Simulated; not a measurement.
# V6Ga2, a composed functional: a self-consistent calculation at fixed positions

Program: an electronic-structure code (development build), plane waves with its own PAW datasets. The cell is a known structure type with other elements put in, at an estimated volume. It was generated, and needn't be a real material.

## Input

Lengths are in Å, energies in eV and positions fractional. Keys for the starting density, mixing and convergence are left out.

```yaml
crystal:
  lattice:
    - [4.81627, 0.0, 0.0]
    - [0.0, 4.81627, 0.0]
    - [0.0, 0.0, 4.81627]
  atoms:
    - { symbol: V, position: [0.25, 0.0, 0.5] }
    - { symbol: V, position: [0.5, 0.75, 0.0] }
    - { symbol: V, position: [0.75, 0.0, 0.5] }
    - { symbol: V, position: [0.5, 0.25, 0.0] }
    - { symbol: V, position: [0.0, 0.5, 0.75] }
    - { symbol: V, position: [0.0, 0.5, 0.25] }
    - { symbol: Ga, position: [0.0, 0.0, 0.0] }
    - { symbol: Ga, position: [0.5, 0.5, 0.5] }
kpoints:
  mp_grid: { grid: [2, 2, 2], shift: [0, 0, 0] }
magnetization:
  spin_polarized: false
scf:
  occupations: { method: fermi_dirac }
hamiltonian:
  pseudopotentials: { kind: paw }
  xc:
    exchange: hjs_pbesol
    correlation: pbesol
    exx: { coeff: 0.181, omega: 0.269 }
basis:
  ecutwfc: 420
```

## Result

The hybrid ran on the mesh above. Its free energy and density were then corrected to a 4×4×4 mesh, by adding the change that a PBEsol run showed between the two meshes.

- Free energy: -24844.6074 eV per cell, -3105.5759 eV per atom (its zero depends on the PAW datasets)
- Valence electrons: 104
- k-points at the start of the run: 4
- Spin: not polarised

Electrons near each atom are the smooth valence density's integral over a sphere (radii in Å: V 1.40, Ga 1.40). The spheres may overlap, only waves up to 11 Å⁻¹ are summed, and the values aren't ionic charges.

| Atom | Electrons |
|---|---|
| V 1 | 12.43 |
| V 2 | 12.43 |
| V 3 | 12.43 |
| V 4 | 12.43 |
| V 5 | 12.43 |
| V 6 | 12.43 |
| Ga 7 | 12.52 |
| Ga 8 | 12.52 |

Long-wave Fourier components of the smooth valence density, as its integral over the cell times exp(-iG·r), in electrons:

| h k l | d, Å | Re | Im |
|---|---|---|---|
| 0 1 1 | 3.406 | 1.27 | 0.00 |
| 0 1 -1 | 3.406 | 1.27 | 0.00 |
| 1 0 1 | 3.406 | 1.27 | 0.00 |
| 1 0 -1 | 3.406 | 1.27 | 0.00 |
| 1 1 0 | 3.406 | 1.27 | 0.00 |
| 1 -1 0 | 3.406 | 1.27 | 0.00 |
| 0 0 2 | 2.408 | 29.8 | 0.00 |
| 0 2 0 | 2.408 | 29.8 | 0.00 |
| 2 0 0 | 2.408 | 29.8 | 0.00 |
| 0 1 2 | 2.154 | 24.4 | 0.00 |
| 0 1 -2 | 2.154 | 24.4 | 0.00 |
| 0 2 1 | 2.154 | -24.4 | 0.00 |
| 0 2 -1 | 2.154 | -24.4 | 0.00 |
| 1 0 2 | 2.154 | -24.4 | 0.00 |

This state isn't known to be the ground state.
